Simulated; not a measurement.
# InSiTe3B, PBE: a self-consistent calculation at fixed positions

Program: an electronic-structure code (development build), plane waves with its own PAW datasets. The cell is a crystal's, with a point defect. It was generated, and needn't be a real material.

## Input

Lengths are in Å, energies in eV and positions fractional. Keys for the starting density, mixing and convergence are left out.

```yaml
crystal:
  lattice:
    - [3.54935, 6.188094, 0.001957]
    - [-3.476802, 6.146208, -0.054449]
    - [0.056878, -0.03056, 7.119555]
  atoms:
    - { symbol: In, position: [0.339598, 0.336433, 0.51218] }
    - { symbol: Si, position: [0.015609, 0.945995, 0.319265] }
    - { symbol: Te, position: [0.027127, 0.664501, 0.256782] }
    - { symbol: Te, position: [0.288821, 0.007883, 0.23595] }
    - { symbol: Te, position: [0.686319, 0.317614, 0.223757] }
    - { symbol: B, position: [0.843797, 0.568684, 0.739266] }
kpoints:
  mp_grid: { grid: [3, 3, 3], shift: [0.5, 0.0, 0.5] }
magnetization:
  spin_polarized: false
scf:
  occupations: { method: fermi_dirac }
  lower_state_search: "off"
hamiltonian:
  pseudopotentials: { kind: paw }
  xc: pbe
basis:
  ecutwfc: 420
```

## Result

- Free energy: -27320.3618 eV per cell, -4553.3936 eV per atom (its zero depends on the PAW datasets)
- Energy extrapolated to zero smearing: -27320.2893 eV per cell
- Valence electrons: 68
- k-points at the start of the run: 14
- Spin: not polarised

Electrons near each atom are the smooth valence density's integral over a sphere (radii in Å: In 1.40, Si 1.40, Te 1.40, B 1.15). The spheres may overlap, only waves up to 11 Å⁻¹ are summed, and the values aren't ionic charges.

| Atom | Electrons |
|---|---|
| In 1 | 11.29 |
| Si 2 | 4.16 |
| Te 3 | 14.50 |
| Te 4 | 14.20 |
| Te 5 | 14.02 |
| B 6 | 1.81 |

Long-wave Fourier components of the smooth valence density, as its integral over the cell times exp(-iG·r), in electrons:

| h k l | d, Å | Re | Im |
|---|---|---|---|
| 0 0 1 | 7.119 | -9.93 | -42.4 |
| 1 1 0 | 6.167 | 0.73 | 8.65 |
| 1 0 0 | 6.136 | 3.05 | -10.8 |
| 0 1 0 | 6.073 | -4.04 | -8.98 |
| 1 1 -1 | 4.681 | 5.43 | -2.33 |
| 1 0 1 | 4.670 | -1.22 | 3.39 |
| 0 1 -1 | 4.662 | 5.50 | 10.9 |
| 1 1 1 | 4.641 | 5.83 | -18.9 |
| 1 0 -1 | 4.625 | 6.58 | 15.2 |
| 0 1 1 | 4.579 | 4.46 | 0.69 |
| 2 1 0 | 3.567 | -5.26 | 24.0 |
| 0 0 2 | 3.559 | -25.5 | -4.59 |
| 1 2 0 | 3.530 | -3.52 | -27.7 |
| 1 -1 0 | 3.513 | -6.50 | -28.5 |

This state isn't known to be the ground state.
